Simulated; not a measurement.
# Fe2Sb4, LDA: a self-consistent calculation at fixed positions

Program: an electronic-structure code (development build), plane waves with its own PAW datasets. The cell matches entry 9012540 of the Crystallography Open Database, at 1.046 times its volume per atom.

## Input

Lengths are in Å, energies in eV and positions fractional. Keys for the starting density, mixing and convergence are left out.

```yaml
crystal:
  lattice:
    - [5.92003848, 0.0, 0.0]
    - [0.0, 6.63537984, 0.0]
    - [0.0, 0.0, 3.24512053]
  atoms:
    - { symbol: Fe, position: [0.0, 0.0, 0.0] }
    - { symbol: Fe, position: [0.5, 0.5, 0.5] }
    - { symbol: Sb, position: [0.1875, 0.3579, 0.0027] }
    - { symbol: Sb, position: [0.8125, 0.6421, 0.0027] }
    - { symbol: Sb, position: [0.3125, 0.8579, 0.5027] }
    - { symbol: Sb, position: [0.6875, 0.1421, 0.5027] }
kpoints:
  mp_grid: { grid: [3, 3, 6], shift: [0.5, 0.0, 0.0] }
magnetization:
  spin_polarized: false
scf:
  occupations: { method: gaussian, width: 0.0199 }
  lower_state_search: "off"
hamiltonian:
  pseudopotentials: { kind: paw }
  xc: lda
basis:
  ecutwfc: 420
```

## Result

- Free energy: -34183.3665 eV per cell, -5697.2277 eV per atom (its zero depends on the PAW datasets)
- Energy extrapolated to zero smearing: -34183.3665 eV per cell
- Valence electrons: 92
- k-points at the start of the run: 16
- Spin: not polarised

Electrons near each atom are the smooth valence density's integral over a sphere (radii in Å: Fe 1.40, Sb 1.40). The spheres may overlap, only waves up to 11 Å⁻¹ are summed, and the values aren't ionic charges.

| Atom | Electrons |
|---|---|
| Fe 1 | 15.80 |
| Fe 2 | 15.80 |
| Sb 3 | 13.17 |
| Sb 4 | 13.17 |
| Sb 5 | 13.17 |
| Sb 6 | 13.17 |

Long-wave Fourier components of the smooth valence density, as its integral over the cell times exp(-iG·r), in electrons:

| h k l | d, Å | Re | Im |
|---|---|---|---|
| 1 1 0 | 4.417 | 16.3 | 0.00 |
| 1 -1 0 | 4.417 | 16.3 | 0.00 |
| 0 2 0 | 3.318 | 16.0 | 0.00 |
| 2 0 0 | 2.960 | -2.03 | 0.00 |
| 0 1 1 | 2.915 | 0.87 | 0.37 |
| 0 1 -1 | 2.915 | 0.87 | -0.37 |
| 1 2 0 | 2.894 | 30.9 | 0.00 |
| 1 -2 0 | 2.894 | -30.9 | 0.00 |
| 1 0 1 | 2.846 | 35.4 | -0.22 |
| 1 0 -1 | 2.846 | 35.4 | 0.22 |
| 2 1 0 | 2.703 | -17.8 | 0.00 |
| 2 -1 0 | 2.703 | 17.8 | 0.00 |
| 1 1 1 | 2.615 | -22.5 | 0.38 |
| 1 1 -1 | 2.615 | -22.5 | -0.38 |

This state isn't known to be the ground state.
